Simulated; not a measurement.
# ZnYb, PBE: a self-consistent calculation at fixed positions

Program: an electronic-structure code (development build), plane waves with its own PAW datasets. The cell is disordered. It was generated, and needn't be a real material.

## Input

Lengths are in Å, energies in eV and positions fractional. Keys for the starting density, mixing and convergence are left out.

```yaml
crystal:
  lattice:
    - [3.402638, 0.37004, -0.153983]
    - [-0.059487, 4.090854, 0.01148]
    - [-0.347201, 0.702312, 3.507118]
  atoms:
    - { symbol: Zn, position: [0.627425, 0.512401, 0.573691] }
    - { symbol: Yb, position: [0.159149, 0.109705, 0.181032] }
kpoints:
  mp_grid: { grid: [5, 5, 5], shift: [0.5, 0.5, 0.0] }
magnetization:
  spin_polarized: false
scf:
  occupations: { method: gaussian, width: 0.0233 }
  lower_state_search: "off"
hamiltonian:
  pseudopotentials: { kind: paw }
  xc: pbe
basis:
  ecutwfc: 420
```

## Result

- Free energy: -17114.1020 eV per cell, -8557.0510 eV per atom (its zero depends on the PAW datasets)
- Energy extrapolated to zero smearing: -17114.1017 eV per cell
- Valence electrons: 36
- k-points at the start of the run: 63
- Spin: not polarised

Electrons near each atom are the smooth valence density's integral over a sphere (radii in Å: Zn 1.40, Yb 1.40). The spheres may overlap, only waves up to 11 Å⁻¹ are summed, and the values aren't ionic charges.

| Atom | Electrons |
|---|---|
| Zn 1 | 11.22 |
| Yb 2 | 22.06 |

Long-wave Fourier components of the smooth valence density, as its integral over the cell times exp(-iG·r), in electrons:

| h k l | d, Å | Re | Im |
|---|---|---|---|
| 0 1 0 | 3.980 | 4.92 | -11.3 |
| 0 0 1 | 3.486 | -0.71 | -12.1 |
| 1 0 0 | 3.377 | 3.19 | -8.28 |
| 0 1 1 | 2.953 | 3.03 | -20.0 |
| 1 1 0 | 2.743 | 3.25 | -21.5 |
| 1 0 -1 | 2.617 | 22.2 | -0.49 |
| 1 -1 0 | 2.434 | 19.1 | -9.21 |
| 0 1 -1 | 2.383 | 19.4 | 8.81 |
| 1 0 1 | 2.271 | -5.16 | -18.0 |
| 1 -1 -1 | 2.257 | 2.44 | 11.7 |
| 1 1 1 | 2.191 | -14.0 | 2.53 |
| 1 1 -1 | 2.123 | 4.80 | -4.01 |
| 0 2 0 | 1.990 | 8.48 | -12.6 |
| 0 2 1 | 1.913 | -14.2 | -3.15 |

This state isn't known to be the ground state.
